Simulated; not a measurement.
# As3Ho, a composed functional: a self-consistent calculation at fixed positions

Program: an electronic-structure code (development build), plane waves with its own PAW datasets. The cell is a known structure type with other elements put in, at an estimated volume. It was generated, and needn't be a real material.

## Input

Lengths are in Å, energies in eV and positions fractional. Keys for the starting density, mixing and convergence are left out.

```yaml
crystal:
  lattice:
    - [4.35902, 0.0, 0.0]
    - [0.0, 4.35902, 0.0]
    - [0.0, 0.0, 4.35902]
  atoms:
    - { symbol: As, position: [0.0, 0.5, 0.5] }
    - { symbol: As, position: [0.5, 0.0, 0.5] }
    - { symbol: As, position: [0.5, 0.5, 0.0] }
    - { symbol: Ho, position: [0.0, 0.0, 0.0] }
kpoints:
  mp_grid: { grid: [4, 4, 4], shift: [0.5, 0.5, 0.5] }
magnetization:
  spin_polarized: false
scf:
  occupations: { method: fermi_dirac }
  lower_state_search: standard
hamiltonian:
  pseudopotentials: { kind: paw }
  xc: { exchange: r2scan, correlation: pbesol }
basis:
  ecutwfc: 500
```

## Result

- Free energy: -25951.8479 eV per cell, -6487.9620 eV per atom (its zero depends on the PAW datasets)
- Energy extrapolated to zero smearing: -25951.6938 eV per cell
- Valence electrons: 66
- k-points at the start of the run: 32 (the crystal's symmetry wasn't imposed)
- Spin: not polarised

Electrons near each atom are the smooth valence density's integral over a sphere (radii in Å: As 1.40, Ho 1.40). The spheres may overlap, only waves up to 11 Å⁻¹ are summed, and the values aren't ionic charges.

| Atom | Electrons |
|---|---|
| As 1 | 13.92 |
| As 2 | 13.92 |
| As 3 | 13.92 |
| Ho 4 | 18.88 |

Long-wave Fourier components of the smooth valence density, as its integral over the cell times exp(-iG·r), in electrons:

| h k l | d, Å | Re | Im |
|---|---|---|---|
| 0 0 1 | 4.359 | 4.39 | 0.00 |
| 0 1 0 | 4.359 | 4.39 | 0.00 |
| 1 0 0 | 4.359 | 4.39 | 0.00 |
| 0 1 1 | 3.082 | 3.46 | 0.00 |
| 0 1 -1 | 3.082 | 3.46 | 0.00 |
| 1 0 1 | 3.082 | 3.46 | 0.00 |
| 1 0 -1 | 3.082 | 3.46 | 0.00 |
| 1 1 0 | 3.082 | 3.46 | 0.00 |
| 1 -1 0 | 3.082 | 3.46 | 0.00 |
| 1 1 1 | 2.517 | 38.3 | 0.00 |
| 1 1 -1 | 2.517 | 38.3 | 0.00 |
| 1 -1 1 | 2.517 | 38.3 | 0.00 |
| 1 -1 -1 | 2.517 | 38.3 | 0.00 |
| 0 0 2 | 2.179 | 33.6 | 0.00 |

This state isn't known to be the ground state.
